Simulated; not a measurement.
# Sm2P2, r2SCAN +U: a self-consistent calculation at fixed positions

Program: an electronic-structure code (development build), plane waves with its own PAW datasets. The cell is a known structure type with other elements put in, at an estimated volume. It was generated, and needn't be a real material.

## Input

Lengths are in Å, energies in eV and positions fractional. Keys for the starting density, mixing and convergence are left out.

```yaml
crystal:
  lattice:
    - [5.77438162, 2.88719081, 2.88719081]
    - [2.88719081, 5.77438162, 2.88719081]
    - [2.88719081, 2.88719081, 5.77438162]
  atoms:
    - { symbol: Sm, position: [0.0, 0.0, 0.0], spin: 5.0 }
    - { symbol: Sm, position: [0.5, 0.5, 0.5], spin: 5.0 }
    - { symbol: P, position: [0.25, 0.25, 0.25] }
    - { symbol: P, position: [0.75, 0.75, 0.75] }
kpoints:
  mp_grid: { grid: [5, 5, 5], shift: [0.0, 0.0, 0.0] }
magnetization:
  spin_polarized: true
scf:
  occupations: { method: fermi_dirac, width: 0.0178 }
  lower_state_search: full
hamiltonian:
  pseudopotentials: { kind: paw }
  xc: r2scan
  hubbard:
    projectors: all-electron-ortho-atomic
    sites: [{ species: Sm, l: f, u_eff: 7.09 }]
basis:
  ecutwfc: 500
```

## Result

- Free energy: -18039.6227 eV per cell, -4509.9057 eV per atom (its zero depends on the PAW datasets)
- Energy extrapolated to zero smearing: -18039.6223 eV per cell
- Valence electrons: 42
- k-points at the start of the run: 63 (the crystal's symmetry wasn't imposed)
- Spin: collinear
- Total spin moment of the cell: about 0.0 μB

Electrons near each atom are the smooth valence density's integral over a sphere (radii in Å: Sm 1.40, P 1.39). The spheres may overlap, only waves up to 11 Å⁻¹ are summed, and the values aren't ionic charges. The spin moments are the program's own, from other spheres that don't overlap.

| Atom | Electrons | Spin moment, μB |
|---|---|---|
| Sm 1 | 13.56 | -5.05 |
| Sm 2 | 13.56 | 5.05 |
| P 3 | 4.66 | 0.00 |
| P 4 | 4.66 | 0.00 |

Long-wave Fourier components of the smooth valence density, as its integral over the cell times exp(-iG·r), in electrons:

| h k l | d, Å | Re | Im |
|---|---|---|---|
| 0 1 1 | 3.334 | 14.2 | 0.00 |
| 1 0 1 | 3.334 | 14.2 | 0.00 |
| 1 1 0 | 3.334 | 14.2 | 0.00 |
| 2 2 2 | 3.334 | 14.2 | 0.00 |
| 1 2 1 | 2.887 | 19.8 | 0.00 |
| 2 1 1 | 2.887 | 19.9 | 0.00 |
| 1 1 2 | 2.887 | 19.8 | 0.00 |
| 2 3 2 | 2.223 | -0.04 | 0.00 |
| 2 2 3 | 2.223 | 0.04 | 0.00 |
| 1 -1 0 | 2.042 | 11.1 | 0.00 |
| 2 3 3 | 2.042 | 11.1 | 0.00 |
| 3 2 3 | 2.042 | 11.1 | 0.00 |
| 0 1 -1 | 2.042 | 11.1 | 0.00 |
| 1 0 -1 | 2.042 | 11.1 | 0.00 |

This state isn't known to be the ground state. An open f shell has many self-consistent states, and a run often ends in a higher one.
